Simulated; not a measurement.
# Nb2C, r2SCAN: a self-consistent calculation at fixed positions

Program: an electronic-structure code (development build), plane waves with its own PAW datasets. The cell is a known structure type with other elements put in, at an estimated volume. It was generated, and needn't be a real material.

## Input

Lengths are in Å, energies in eV and positions fractional. Keys for the starting density, mixing and convergence are left out.

```yaml
crystal:
  lattice:
    - [3.052546, 0.0, 0.0]
    - [-1.526273, 2.643584, 0.0]
    - [0.0, 0.0, 4.861429]
  atoms:
    - { symbol: Nb, position: [0.3333, 0.6667, 0.25201] }
    - { symbol: Nb, position: [0.6667, 0.3333, 0.74799] }
    - { symbol: C, position: [0.0, 0.0, 0.0] }
kpoints:
  mp_grid: { grid: [7, 7, 4], shift: [0.0, 0.0, 0.0] }
magnetization:
  spin_polarized: false
scf:
  occupations: { method: fermi_dirac }
  lower_state_search: "off"
hamiltonian:
  pseudopotentials: { kind: paw }
  xc: r2scan
basis:
  ecutwfc: 500
```

## Result

- Free energy: -9380.4857 eV per cell, -3126.8286 eV per atom (its zero depends on the PAW datasets)
- Energy extrapolated to zero smearing: -9380.4648 eV per cell
- Valence electrons: 30
- k-points at the start of the run: 60
- Spin: not polarised

Electrons near each atom are the smooth valence density's integral over a sphere (radii in Å: Nb 1.40, C 1.06). The spheres may overlap, only waves up to 11 Å⁻¹ are summed, and the values aren't ionic charges.

| Atom | Electrons |
|---|---|
| Nb 1 | 11.72 |
| Nb 2 | 11.72 |
| C 3 | 4.24 |

Long-wave Fourier components of the smooth valence density, as its integral over the cell times exp(-iG·r), in electrons:

| h k l | d, Å | Re | Im |
|---|---|---|---|
| 0 0 1 | 4.861 | 2.99 | 0.00 |
| 0 1 0 | 2.644 | -3.72 | 0.00 |
| 1 0 0 | 2.644 | -3.72 | 0.00 |
| 1 -1 0 | 2.644 | -3.73 | 0.00 |
| 0 0 2 | 2.431 | -8.39 | 0.00 |
| 0 1 1 | 2.322 | 10.0 | 0.00 |
| 0 1 -1 | 2.322 | -6.52 | 0.00 |
| 1 0 1 | 2.322 | -6.52 | 0.00 |
| 1 0 -1 | 2.322 | 10.0 | 0.00 |
| 1 -1 1 | 2.322 | 10.0 | 0.00 |
| 1 -1 -1 | 2.322 | -6.52 | 0.00 |
| 0 1 2 | 1.789 | 3.81 | 0.00 |
| 0 1 -2 | 1.789 | 3.88 | 0.00 |
| 1 0 2 | 1.789 | 3.88 | 0.00 |

This state isn't known to be the ground state.
